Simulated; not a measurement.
# Si2Pt2La, r2SCAN: a self-consistent calculation at fixed positions

Program: an electronic-structure code (development build), plane waves with its own PAW datasets. The cell is a slab in vacuum. It was generated, and needn't be a real material.

## Input

Lengths are in Å, energies in eV and positions fractional. Keys for the starting density, mixing and convergence are left out.

```yaml
crystal:
  lattice:
    - [8.340376, 0.0, 0.0]
    - [0.77616, 4.156411, 0.0]
    - [0.0, 0.0, 11.615658]
  atoms:
    - { symbol: Si, position: [0.218143, 0.39965, 0.011888] }
    - { symbol: Si, position: [0.607496, 0.683637, 0.084291] }
    - { symbol: Pt, position: [0.084855, 0.447432, 0.222316] }
    - { symbol: Pt, position: [0.295996, 0.855312, 0.096118] }
    - { symbol: La, position: [0.921168, 0.053043, 0.033692] }
kpoints:
  mp_grid: { grid: [3, 4, 1], shift: [0.0, 0.0, 0.0] }
magnetization:
  spin_polarized: false
scf:
  occupations: { method: gaussian, width: 0.0236 }
  lower_state_search: "off"
hamiltonian:
  pseudopotentials: { kind: paw }
  xc: r2scan
basis:
  ecutwfc: 500
```

## Result

- Free energy: -32612.9232 eV per cell, -6522.5846 eV per atom (its zero depends on the PAW datasets)
- Energy extrapolated to zero smearing: -32612.9212 eV per cell
- Valence electrons: 55
- k-points at the start of the run: 7
- Spin: not polarised

Electrons near each atom are the smooth valence density's integral over a sphere (radii in Å: Si 1.40, Pt 1.40, La 1.40). The spheres may overlap, only waves up to 11 Å⁻¹ are summed, and the values aren't ionic charges.

| Atom | Electrons |
|---|---|
| Si 1 | 3.25 |
| Si 2 | 2.79 |
| Pt 3 | 16.73 |
| Pt 4 | 16.96 |
| La 5 | 8.08 |

Long-wave Fourier components of the smooth valence density, as its integral over the cell times exp(-iG·r), in electrons:

| h k l | d, Å | Re | Im |
|---|---|---|---|
| 0 0 1 | 11.616 | 34.0 | -31.4 |
| 1 0 0 | 8.199 | 15.7 | -21.5 |
| 1 0 1 | 6.698 | -10.7 | -23.2 |
| 1 0 -1 | 6.698 | 19.7 | -0.06 |
| 0 0 2 | 5.808 | 2.31 | -26.2 |
| 1 0 2 | 4.739 | -21.4 | 1.80 |
| 1 0 -2 | 4.739 | 5.13 | 5.05 |
| 0 1 0 | 4.156 | -1.38 | 5.10 |
| 2 0 0 | 4.099 | -2.85 | -2.38 |
| 1 1 0 | 4.016 | -1.66 | -7.97 |
| 0 1 1 | 3.913 | 9.48 | 13.5 |
| 0 1 -1 | 3.913 | 5.51 | -0.57 |
| 0 0 3 | 3.872 | -3.34 | -6.94 |
| 2 0 1 | 3.866 | -13.4 | 5.21 |

This state isn't known to be the ground state.
